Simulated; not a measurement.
# Ag2Be4, PBE: a self-consistent calculation at fixed positions

Program: an electronic-structure code (development build), plane waves with its own PAW datasets. The cell is strained, with displaced atoms. It was generated, and needn't be a real material.

## Input

Lengths are in Å, energies in eV and positions fractional. Keys for the starting density, mixing and convergence are left out.

```yaml
crystal:
  lattice:
    - [0.074209, 3.093947, 3.119383]
    - [3.209532, 0.034723, 3.158869]
    - [3.283567, 3.207467, -0.039312]
  atoms:
    - { symbol: Ag, position: [0.987822, 0.966718, 0.015704] }
    - { symbol: Ag, position: [0.221819, 0.249046, 0.24941] }
    - { symbol: Be, position: [0.616534, 0.618, 0.626325] }
    - { symbol: Be, position: [0.12211, 0.633721, 0.605465] }
    - { symbol: Be, position: [0.63987, 0.621109, 0.114683] }
    - { symbol: Be, position: [0.615262, 0.126533, 0.65391] }
kpoints:
  mp_grid: { grid: [5, 5, 5], shift: [0.5, 0.5, 0.0] }
magnetization:
  spin_polarized: false
scf:
  occupations: { method: fermi_dirac }
  lower_state_search: "off"
hamiltonian:
  pseudopotentials: { kind: paw }
  xc: pbe
basis:
  ecutwfc: 420
```

## Result

- Free energy: -15551.7560 eV per cell, -2591.9593 eV per atom (its zero depends on the PAW datasets)
- Energy extrapolated to zero smearing: -15551.7394 eV per cell
- Valence electrons: 46
- k-points at the start of the run: 63
- Spin: not polarised

Electrons near each atom are the smooth valence density's integral over a sphere (radii in Å: Ag 1.40, Be 1.31). The spheres may overlap, only waves up to 11 Å⁻¹ are summed, and the values aren't ionic charges.

| Atom | Electrons |
|---|---|
| Ag 1 | 18.39 |
| Ag 2 | 18.40 |
| Be 3 | 2.17 |
| Be 4 | 2.20 |
| Be 5 | 2.20 |
| Be 6 | 2.19 |

Long-wave Fourier components of the smooth valence density, as its integral over the cell times exp(-iG·r), in electrons:

| h k l | d, Å | Re | Im |
|---|---|---|---|
| 0 0 1 | 3.744 | 13.2 | -14.4 |
| 1 1 1 | 3.681 | 9.97 | 15.5 |
| 0 1 0 | 3.630 | 12.7 | -9.96 |
| 1 0 0 | 3.568 | 15.3 | -11.5 |
| 0 1 1 | 3.207 | 0.08 | 1.31 |
| 1 1 0 | 3.158 | -0.30 | 1.32 |
| 1 0 1 | 3.130 | 0.07 | -2.63 |
| 1 1 2 | 2.294 | 19.5 | 2.67 |
| 0 1 -1 | 2.252 | 18.9 | 2.91 |
| 1 2 1 | 2.251 | 18.4 | 5.57 |
| 1 0 -1 | 2.249 | 19.0 | 3.46 |
| 2 1 1 | 2.196 | 17.9 | 5.70 |
| 1 -1 0 | 2.189 | 18.5 | 0.32 |
| 0 1 2 | 1.956 | 7.91 | 8.17 |

This state isn't known to be the ground state.
